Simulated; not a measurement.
# TaSe2Pb, a composed functional: a self-consistent calculation at fixed positions

Program: an electronic-structure code (development build), plane waves with its own PAW datasets. The cell is strained, with displaced atoms. It was generated, and needn't be a real material.

## Input

Lengths are in Å, energies in eV and positions fractional. Keys for the starting density, mixing and convergence are left out.

```yaml
crystal:
  lattice:
    - [3.524254, 0.006426, 0.012997]
    - [-1.756562, 3.047988, 0.010407]
    - [0.035326, 0.053057, 9.577524]
  atoms:
    - { symbol: Ta, position: [0.330305, 0.735545, 0.519979] }
    - { symbol: Se, position: [0.968101, 0.969269, 0.31413] }
    - { symbol: Se, position: [0.981492, 0.024715, 0.673043] }
    - { symbol: Pb, position: [0.963188, 0.972526, 0.012235] }
kpoints:
  mp_grid: { grid: [4, 4, 1], shift: [0, 0, 0] }
magnetization:
  spin_polarized: false
scf:
  occupations: { method: fermi_dirac, width: 0.0914 }
hamiltonian:
  pseudopotentials: { kind: paw }
  xc:
    exchange: pbe
    correlation: pbe
    exx: { coeff: 0.363, omega: 0.294 }
basis:
  ecutwfc: 420
```

## Result

The hybrid ran on the mesh above. Its free energy and density were then corrected to a 6×6×2 mesh, by adding the change that a PBE run showed between the two meshes.

- Free energy: -32789.1550 eV per cell, -8197.2888 eV per atom (its zero depends on the PAW datasets)
- Valence electrons: 59
- k-points at the start of the run: 10
- Spin: not polarised

Electrons near each atom are the smooth valence density's integral over a sphere (radii in Å: Ta 1.40, Se 1.40, Pb 1.40). The spheres may overlap, only waves up to 11 Å⁻¹ are summed, and the values aren't ionic charges.

| Atom | Electrons |
|---|---|
| Ta 1 | 11.09 |
| Se 2 | 15.02 |
| Se 3 | 15.36 |
| Pb 4 | 11.86 |

Long-wave Fourier components of the smooth valence density, as the integral over the cell of the density times exp(-iG·r), in electrons:

| h k l | d, Å | Re | Im |
|---|---|---|---|
| 0 0 1 | 9.577 | -12.1 | -0.05 |
| 0 0 2 | 4.788 | 2.60 | -5.34 |
| 0 0 3 | 3.192 | 23.3 | 3.44 |
| 1 0 0 | 3.057 | 25.9 | -0.56 |
| 0 1 0 | 3.051 | 28.5 | 8.25 |
| 1 -1 0 | 3.047 | 23.7 | 7.13 |
| 1 0 1 | 2.922 | 2.68 | 4.49 |
| 0 1 1 | 2.916 | 1.26 | -5.82 |
| 1 -1 1 | 2.904 | 0.41 | -6.22 |
| 1 -1 -1 | 2.903 | 6.18 | -2.43 |
| 1 0 -1 | 2.902 | -0.74 | 6.68 |
| 0 1 -1 | 2.898 | -4.01 | -4.05 |
| 1 0 2 | 2.590 | -10.0 | -6.40 |
| 0 1 2 | 2.586 | -7.55 | 3.88 |

This state isn't known to be the ground state.
